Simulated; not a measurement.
# Pt2Sc2Cl4, r2SCAN: a self-consistent calculation at fixed positions

Program: an electronic-structure code (development build), plane waves with its own PAW datasets. The cell is a known structure type with other elements put in, then strained and with its atoms displaced. It was generated, and needn't be a real material.

## Input

Lengths are in Å, energies in eV and positions fractional. Keys for the starting density, mixing and convergence are left out.

```yaml
crystal:
  lattice:
    - [1.933272, 3.235977, -0.030011]
    - [-1.833063, 3.178121, 0.083399]
    - [-0.432338, 0.117504, 14.23877]
  atoms:
    - { symbol: Pt, position: [0.400942, 0.238945, 0.235168] }
    - { symbol: Pt, position: [0.637124, 0.683646, 0.759452] }
    - { symbol: Sc, position: [0.92746, 0.9835, 0.994521] }
    - { symbol: Sc, position: [0.056188, 0.9304, 0.496449] }
    - { symbol: Cl, position: [0.432705, 0.337975, 0.098304] }
    - { symbol: Cl, position: [0.729577, 0.5836, 0.587986] }
    - { symbol: Cl, position: [0.374926, 0.355255, 0.436682] }
    - { symbol: Cl, position: [0.693442, 0.575045, 0.912397] }
kpoints:
  mp_grid: { grid: [6, 6, 2], shift: [0.0, 0.5, 0.0] }
magnetization:
  spin_polarized: false
scf:
  occupations: { method: fermi_dirac }
  lower_state_search: "off"
hamiltonian:
  pseudopotentials: { kind: paw }
  xc: r2scan
basis:
  ecutwfc: 500
```

## Result

- Free energy: -33691.4962 eV per cell, -4211.4370 eV per atom (its zero depends on the PAW datasets)
- Energy extrapolated to zero smearing: -33691.4131 eV per cell
- Valence electrons: 86
- k-points at the start of the run: 36
- Spin: not polarised

Electrons near each atom are the smooth valence density's integral over a sphere (radii in Å: Pt 1.40, Sc 1.40, Cl 1.28). The spheres may overlap, only waves up to 11 Å⁻¹ are summed, and the values aren't ionic charges.

| Atom | Electrons |
|---|---|
| Pt 1 | 17.15 |
| Pt 2 | 16.92 |
| Sc 3 | 9.99 |
| Sc 4 | 10.15 |
| Cl 5 | 6.87 |
| Cl 6 | 6.41 |
| Cl 7 | 6.57 |
| Cl 8 | 6.66 |

Long-wave Fourier components of the smooth valence density, as its integral over the cell times exp(-iG·r), in electrons:

| h k l | d, Å | Re | Im |
|---|---|---|---|
| 0 0 1 | 14.218 | 1.97 | 0.72 |
| 0 0 2 | 7.109 | -1.43 | -1.48 |
| 0 0 3 | 4.739 | -10.2 | 0.48 |
| 0 0 4 | 3.554 | 30.3 | 4.87 |
| 1 0 0 | 3.289 | -12.9 | 5.97 |
| 1 0 -1 | 3.236 | 18.7 | 2.27 |
| 1 1 0 | 3.205 | -1.74 | 2.95 |
| 0 1 0 | 3.199 | -2.29 | -0.06 |
| 1 0 1 | 3.174 | -23.7 | 10.2 |
| 0 1 1 | 3.163 | -25.5 | -9.33 |
| 1 1 1 | 3.139 | 25.6 | 3.78 |
| 1 1 -1 | 3.115 | -26.1 | 1.27 |
| 0 1 -1 | 3.081 | 26.5 | 3.90 |
| 1 0 -2 | 3.036 | 25.6 | -2.57 |

This state isn't known to be the ground state.
